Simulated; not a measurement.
# TeSb, HSE06: a self-consistent calculation at fixed positions

Program: an electronic-structure code (development build), plane waves with its own PAW datasets. The cell is a known structure type with other elements put in, at an estimated volume. It was generated, and needn't be a real material.

## Input

Lengths are in Å, energies in eV and positions fractional. Keys for the starting density, mixing and convergence are left out.

```yaml
crystal:
  lattice:
    - [0.0, 3.211663, 3.211663]
    - [3.211663, 0.0, 3.211663]
    - [3.211663, 3.211663, 0.0]
  atoms:
    - { symbol: Te, position: [0.0, 0.0, 0.0] }
    - { symbol: Sb, position: [0.5, 0.5, 0.5] }
kpoints:
  mp_grid: { grid: [3, 3, 3], shift: [0, 0, 0] }
magnetization:
  spin_polarized: false
scf:
  occupations: { method: gaussian, width: 0.0148 }
hamiltonian:
  pseudopotentials: { kind: paw }
  xc: hse06
basis:
  ecutwfc: 420
```

## Result

The hybrid ran on the mesh above. Its free energy and density were then corrected to a 5×5×5 mesh, by adding the change that a PBE run showed between the two meshes.

- Free energy: -13472.8507 eV per cell, -6736.4253 eV per atom (its zero depends on the PAW datasets)
- Valence electrons: 31
- k-points at the start of the run: 4
- Spin: not polarised

Electrons near each atom are the smooth valence density's integral over a sphere (radii in Å: Te 1.40, Sb 1.40). The spheres may overlap, only waves up to 11 Å⁻¹ are summed, and the values aren't ionic charges.

| Atom | Electrons |
|---|---|
| Te 1 | 13.95 |
| Sb 2 | 12.84 |

Long-wave Fourier components of the smooth valence density, as the integral over the cell of the density times exp(-iG·r), in electrons:

| h k l | d, Å | Re | Im |
|---|---|---|---|
| 0 0 1 | 3.708 | 0.71 | 0.00 |
| 0 1 0 | 3.708 | 0.71 | 0.00 |
| 1 0 0 | 3.708 | 0.71 | 0.00 |
| 1 1 1 | 3.708 | 0.71 | 0.00 |
| 0 1 1 | 3.212 | 19.2 | 0.00 |
| 1 0 1 | 3.212 | 19.2 | 0.00 |
| 1 1 0 | 3.212 | 19.2 | 0.00 |
| 0 1 -1 | 2.271 | 13.8 | 0.00 |
| 1 0 -1 | 2.271 | 13.8 | 0.00 |
| 1 1 2 | 2.271 | 13.8 | 0.00 |
| 1 2 1 | 2.271 | 13.8 | 0.00 |
| 1 -1 0 | 2.271 | 13.8 | 0.00 |
| 2 1 1 | 2.271 | 13.8 | 0.00 |
| 0 1 2 | 1.937 | 0.07 | 0.00 |

This state isn't known to be the ground state.
